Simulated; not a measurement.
# Y2Ru3Ge4, PBEsol: a self-consistent calculation at fixed positions

Program: an electronic-structure code (development build), plane waves with its own PAW datasets. The cell is a crystal's, with a point defect. It was generated, and needn't be a real material.

## Input

Lengths are in Å, energies in eV and positions fractional. Keys for the starting density, mixing and convergence are left out.

```yaml
crystal:
  lattice:
    - [-2.123128, 2.247448, 4.995822]
    - [4.240278, -0.046367, 0.017347]
    - [2.030393, 6.399731, -4.888499]
  atoms:
    - { symbol: "Y", position: [0.980447, 0.998492, 0.99586] }
    - { symbol: "Y", position: [0.519897, 0.022304, 0.496251] }
    - { symbol: Ru, position: [0.140603, 0.260683, 0.625635] }
    - { symbol: Ru, position: [0.629124, 0.271348, 0.117019] }
    - { symbol: Ru, position: [0.853983, 0.724896, 0.371652] }
    - { symbol: Ge, position: [0.064462, 0.344311, 0.338297] }
    - { symbol: Ge, position: [0.546879, 0.35116, 0.832221] }
    - { symbol: Ge, position: [0.440594, 0.660283, 0.173858] }
    - { symbol: Ge, position: [0.968269, 0.630833, 0.690117] }
kpoints:
  mp_grid: { grid: [4, 5, 3], shift: [0.0, 0.5, 0.0] }
magnetization:
  spin_polarized: false
scf:
  occupations: { method: fermi_dirac }
  lower_state_search: "off"
hamiltonian:
  pseudopotentials: { kind: paw }
  xc: pbesol
basis:
  ecutwfc: 420
```

## Result

- Free energy: -42057.7078 eV per cell, -4673.0786 eV per atom (its zero depends on the PAW datasets)
- Energy extrapolated to zero smearing: -42057.6022 eV per cell
- Valence electrons: 126
- k-points at the start of the run: 31
- Spin: not polarised

Electrons near each atom are the smooth valence density's integral over a sphere (radii in Å: Y 1.40, Ru 1.40, Ge 1.40). The spheres may overlap, only waves up to 11 Å⁻¹ are summed, and the values aren't ionic charges.

| Atom | Electrons |
|---|---|
| Y 1 | 8.72 |
| Y 2 | 8.73 |
| Ru 3 | 15.39 |
| Ru 4 | 15.38 |
| Ru 5 | 15.31 |
| Ge 6 | 13.45 |
| Ge 7 | 13.21 |
| Ge 8 | 13.21 |
| Ge 9 | 13.21 |

Long-wave Fourier components of the smooth valence density, as its integral over the cell times exp(-iG·r), in electrons:

| h k l | d, Å | Re | Im |
|---|---|---|---|
| 0 0 1 | 7.857 | -8.89 | -9.26 |
| 1 0 0 | 5.328 | 7.57 | 8.83 |
| 1 0 -1 | 4.976 | -31.5 | 0.17 |
| 1 0 1 | 4.001 | -15.2 | 15.0 |
| 0 0 2 | 3.928 | -10.8 | -8.31 |
| 0 1 0 | 3.912 | -16.9 | -13.3 |
| 1 -1 -1 | 3.888 | -16.3 | -11.4 |
| 1 -1 0 | 3.772 | 7.11 | -7.00 |
| 0 1 1 | 3.720 | 10.1 | -5.88 |
| 1 0 -2 | 3.582 | 7.83 | -5.19 |
| 0 1 -1 | 3.318 | -7.89 | -4.64 |
| 1 -1 -2 | 3.255 | -7.24 | -8.28 |
| 1 -1 1 | 3.060 | 18.8 | -4.39 |
| 0 1 2 | 2.994 | 20.0 | -4.46 |

This state isn't known to be the ground state.
